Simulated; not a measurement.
# ZrCsF6Ga, PBE: a self-consistent calculation at fixed positions

Program: an electronic-structure code (development build), plane waves with its own PAW datasets. The cell is a crystal's, with a point defect. It was generated, and needn't be a real material.

## Input

Lengths are in Å, energies in eV and positions fractional. Keys for the starting density, mixing and convergence are left out.

```yaml
crystal:
  lattice:
    - [3.20175, 5.509233, -0.170574]
    - [-3.228515, 5.524685, 0.049882]
    - [-0.179427, -0.056713, 5.110982]
  atoms:
    - { symbol: Zr, position: [0.999961, 0.999615, 0.499714] }
    - { symbol: Cs, position: [0.334673, 0.341458, 0.277626] }
    - { symbol: F, position: [0.139668, 0.14537, 0.756078] }
    - { symbol: F, position: [0.729952, 0.128205, 0.758171] }
    - { symbol: F, position: [0.134384, 0.710836, 0.7635] }
    - { symbol: F, position: [0.282576, 0.858362, 0.237188] }
    - { symbol: F, position: [0.859396, 0.862235, 0.236965] }
    - { symbol: F, position: [0.863901, 0.272579, 0.238844] }
    - { symbol: Ga, position: [0.008568, 0.990606, 0.004892] }
kpoints:
  mp_grid: { grid: [3, 3, 4], shift: [0.0, 0.0, 0.0] }
magnetization:
  spin_polarized: false
scf:
  occupations: { method: fermi_dirac }
  lower_state_search: "off"
hamiltonian:
  pseudopotentials: { kind: paw }
  xc: pbe
basis:
  ecutwfc: 420
```

## Result

- Free energy: -18492.2102 eV per cell, -2054.6900 eV per atom (its zero depends on the PAW datasets)
- Energy extrapolated to zero smearing: -18492.0985 eV per cell
- Valence electrons: 76
- k-points at the start of the run: 19
- Spin: not polarised

Electrons near each atom are the smooth valence density's integral over a sphere (radii in Å: Zr 1.40, Cs 1.40, F 0.96, Ga 1.40). The spheres may overlap, only waves up to 11 Å⁻¹ are summed, and the values aren't ionic charges.

| Atom | Electrons |
|---|---|
| Zr 1 | 10.81 |
| Cs 2 | 6.69 |
| F 3 | 6.75 |
| F 4 | 6.76 |
| F 5 | 6.75 |
| F 6 | 6.76 |
| F 7 | 6.77 |
| F 8 | 6.77 |
| Ga 9 | 13.14 |

Long-wave Fourier components of the smooth valence density, as its integral over the cell times exp(-iG·r), in electrons:

| h k l | d, Å | Re | Im |
|---|---|---|---|
| 0 1 0 | 5.562 | 31.6 | -4.46 |
| 1 0 0 | 5.533 | 32.2 | -5.77 |
| 1 1 0 | 5.516 | 31.4 | 6.11 |
| 0 0 1 | 5.101 | 3.84 | -6.04 |
| 1 0 -1 | 3.891 | 1.25 | -2.40 |
| 0 1 1 | 3.854 | 6.81 | 3.30 |
| 1 1 -1 | 3.787 | 7.17 | -1.22 |
| 1 1 1 | 3.704 | 0.65 | 0.31 |
| 0 1 -1 | 3.671 | 0.78 | 0.12 |
| 1 0 1 | 3.624 | 6.94 | 2.36 |
| 1 -1 0 | 3.209 | 11.1 | 0.62 |
| 1 2 0 | 3.199 | 10.4 | 0.10 |
| 2 1 0 | 3.183 | 10.5 | 0.57 |
| 1 -1 -1 | 2.805 | 2.32 | 1.62 |

This state isn't known to be the ground state.
